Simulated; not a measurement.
# I2Rb2H2, PBE: a self-consistent calculation at fixed positions

Program: an electronic-structure code (development build), plane waves with its own PAW datasets. The cell is a known structure type with other elements put in, then strained and with its atoms displaced. It was generated, and needn't be a real material.

## Input

Lengths are in Å, energies in eV and positions fractional. Keys for the starting density, mixing and convergence are left out.

```yaml
crystal:
  lattice:
    - [4.757857, -0.030475, -0.000728]
    - [-0.030475, 4.77406, 0.006344]
    - [-0.001196, 0.010429, 7.758234]
  atoms:
    - { symbol: I, position: [0.281186, 0.26726, 0.614248] }
    - { symbol: I, position: [0.7647, 0.85402, 0.367619] }
    - { symbol: Rb, position: [0.273565, 0.21111, 0.136046] }
    - { symbol: Rb, position: [0.789993, 0.764925, 0.854691] }
    - { symbol: H, position: [0.719797, 0.206281, 0.026914] }
    - { symbol: H, position: [0.27819, 0.707887, 0.032889] }
kpoints:
  mp_grid: { grid: [4, 4, 3], shift: [0.0, 0.5, 0.5] }
magnetization:
  spin_polarized: false
scf:
  occupations: { method: fermi_dirac, width: 0.1315 }
  lower_state_search: "off"
hamiltonian:
  pseudopotentials: { kind: paw }
  xc: pbe
basis:
  ecutwfc: 420
```

## Result

- Free energy: -21592.1852 eV per cell, -3598.6975 eV per atom (its zero depends on the PAW datasets)
- Energy extrapolated to zero smearing: -21591.9876 eV per cell
- Valence electrons: 54
- k-points at the start of the run: 24
- Spin: not polarised

Electrons near each atom are the smooth valence density's integral over a sphere (radii in Å: I 1.40, Rb 1.40, H 0.66). The spheres may overlap, only waves up to 11 Å⁻¹ are summed, and the values aren't ionic charges.

| Atom | Electrons |
|---|---|
| I 1 | 15.02 |
| I 2 | 15.00 |
| Rb 3 | 7.52 |
| Rb 4 | 7.47 |
| H 5 | 0.57 |
| H 6 | 0.57 |

Long-wave Fourier components of the smooth valence density, as its integral over the cell times exp(-iG·r), in electrons:

| h k l | d, Å | Re | Im |
|---|---|---|---|
| 0 0 1 | 7.758 | -10.4 | -1.37 |
| 0 1 0 | 4.774 | 8.89 | -2.57 |
| 1 0 0 | 4.758 | -1.10 | 0.02 |
| 0 1 1 | 4.071 | 4.14 | -4.63 |
| 0 1 -1 | 4.061 | -9.84 | 9.66 |
| 1 0 -1 | 4.056 | -7.67 | 1.21 |
| 1 0 1 | 4.055 | 9.76 | -0.13 |
| 0 0 2 | 3.879 | -0.04 | -0.75 |
| 1 -1 0 | 3.392 | 28.1 | 2.79 |
| 1 1 0 | 3.349 | -26.3 | 12.4 |
| 1 -1 -1 | 3.110 | -14.0 | -5.11 |
| 1 -1 1 | 3.105 | -5.77 | -3.19 |
| 1 1 1 | 3.076 | 10.3 | -7.14 |
| 1 1 -1 | 3.072 | 6.86 | -4.88 |

This state isn't known to be the ground state.
